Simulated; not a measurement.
# DyS2Rb, RPBE: a self-consistent calculation at fixed positions

Program: an electronic-structure code (development build), plane waves with its own PAW datasets. The cell matches entry 4030798 of the Crystallography Open Database, at 0.984 times its volume per atom.

## Input

Lengths are in Å, energies in eV and positions fractional. Keys for the starting density, mixing and convergence are left out.

```yaml
crystal:
  lattice:
    - [2.019312, 3.497548, 0.0]
    - [-2.019312, 3.497548, 0.0]
    - [0.0, -2.331699, 7.588166]
  atoms:
    - { symbol: Dy, position: [0.5, 0.5, 0.5] }
    - { symbol: S, position: [0.2312, 0.2312, 0.6936] }
    - { symbol: S, position: [0.7688, 0.7688, 0.3064] }
    - { symbol: Rb, position: [0.0, 0.0, 0.0] }
kpoints:
  mp_grid: { grid: [5, 5, 3], shift: [0.0, 0.0, 0.0] }
magnetization:
  spin_polarized: false
scf:
  occupations: { method: methfessel_paxton, width: 0.0222 }
  lower_state_search: "off"
hamiltonian:
  pseudopotentials: { kind: paw }
  xc: rpbe
basis:
  ecutwfc: 420
```

## Result

- Free energy: -15704.4310 eV per cell, -3926.1077 eV per atom (its zero depends on the PAW datasets)
- Energy extrapolated to zero smearing: -15704.4311 eV per cell
- Valence electrons: 41
- k-points at the start of the run: 24
- Spin: not polarised

Electrons near each atom are the smooth valence density's integral over a sphere (radii in Å: Dy 1.40, S 1.32, Rb 1.40). The spheres may overlap, only waves up to 11 Å⁻¹ are summed, and the values aren't ionic charges.

| Atom | Electrons |
|---|---|
| Dy 1 | 17.85 |
| S 2 | 5.38 |
| S 3 | 5.38 |
| Rb 4 | 7.50 |

Long-wave Fourier components of the smooth valence density, as its integral over the cell times exp(-iG·r), in electrons:

| h k l | d, Å | Re | Im |
|---|---|---|---|
| 0 0 1 | 7.588 | -14.3 | 0.00 |
| 0 0 2 | 3.794 | 14.2 | 0.00 |
| 1 1 -1 | 3.457 | -8.07 | 0.00 |
| 0 1 0 | 3.457 | -8.07 | 0.00 |
| 1 0 0 | 3.457 | -8.07 | 0.00 |
| 0 1 -1 | 3.343 | 12.1 | 0.00 |
| 1 0 -1 | 3.343 | 12.1 | 0.00 |
| 1 1 0 | 3.343 | 12.1 | 0.00 |
| 0 1 1 | 2.980 | 21.5 | 0.00 |
| 1 0 1 | 2.980 | 21.5 | 0.00 |
| 1 1 -2 | 2.980 | 21.5 | 0.00 |
| 0 1 -2 | 2.774 | -5.63 | 0.00 |
| 1 0 -2 | 2.774 | -5.63 | 0.00 |
| 1 1 1 | 2.774 | -5.63 | 0.00 |

This state isn't known to be the ground state.
